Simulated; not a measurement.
# WBr6Rb2, r2SCAN: a self-consistent calculation at fixed positions

Program: an electronic-structure code (development build), plane waves with its own PAW datasets. The cell is a known structure type with other elements put in, at an estimated volume. It was generated, and needn't be a real material.

## Input

Lengths are in Å, energies in eV and positions fractional. Keys for the starting density, mixing and convergence are left out.

```yaml
crystal:
  lattice:
    - [0.0, 5.407517, 5.407517]
    - [5.407517, 0.0, 5.407517]
    - [5.407517, 5.407517, 0.0]
  atoms:
    - { symbol: W, position: [0.0, 0.0, 0.0] }
    - { symbol: Br, position: [0.76322, 0.23678, 0.23678] }
    - { symbol: Br, position: [0.23678, 0.76322, 0.23678] }
    - { symbol: Br, position: [0.23678, 0.76322, 0.76322] }
    - { symbol: Br, position: [0.76322, 0.23678, 0.76322] }
    - { symbol: Br, position: [0.23678, 0.23678, 0.76322] }
    - { symbol: Br, position: [0.76322, 0.76322, 0.23678] }
    - { symbol: Rb, position: [0.25, 0.25, 0.25] }
    - { symbol: Rb, position: [0.75, 0.75, 0.75] }
kpoints:
  mp_grid: { grid: [3, 3, 3], shift: [0.0, 0.0, 0.0] }
magnetization:
  spin_polarized: false
scf:
  occupations: { method: fermi_dirac }
  lower_state_search: "off"
hamiltonian:
  pseudopotentials: { kind: paw }
  xc: r2scan
basis:
  ecutwfc: 500
```

## Result

- Free energy: -33721.2080 eV per cell, -3746.8009 eV per atom (its zero depends on the PAW datasets)
- Energy extrapolated to zero smearing: -33721.0547 eV per cell
- Valence electrons: 74
- k-points at the start of the run: 4
- Spin: not polarised

Electrons near each atom are the smooth valence density's integral over a sphere (radii in Å: W 1.40, Br 1.40, Rb 1.40). The spheres may overlap, only waves up to 11 Å⁻¹ are summed, and the values aren't ionic charges.

| Atom | Electrons |
|---|---|
| W 1 | 12.16 |
| Br 2 | 6.12 |
| Br 3 | 6.12 |
| Br 4 | 6.12 |
| Br 5 | 6.12 |
| Br 6 | 6.12 |
| Br 7 | 6.12 |
| Rb 8 | 7.43 |
| Rb 9 | 7.43 |

Long-wave Fourier components of the smooth valence density, as its integral over the cell times exp(-iG·r), in electrons:

| h k l | d, Å | Re | Im |
|---|---|---|---|
| 0 0 1 | 6.244 | 14.5 | 0.00 |
| 0 1 0 | 6.244 | 14.5 | 0.00 |
| 1 0 0 | 6.244 | 14.5 | 0.00 |
| 1 1 1 | 6.244 | 14.5 | 0.00 |
| 0 1 1 | 5.407 | 8.53 | 0.00 |
| 1 0 1 | 5.407 | 8.53 | 0.00 |
| 1 1 0 | 5.407 | 8.53 | 0.00 |
| 0 1 -1 | 3.824 | 11.7 | 0.00 |
| 1 0 -1 | 3.824 | 11.7 | 0.00 |
| 1 1 2 | 3.824 | 11.7 | 0.00 |
| 1 2 1 | 3.824 | 11.7 | 0.00 |
| 1 -1 0 | 3.824 | 11.7 | 0.00 |
| 2 1 1 | 3.824 | 11.7 | 0.00 |
| 0 1 2 | 3.261 | 7.31 | 0.00 |

This state isn't known to be the ground state.
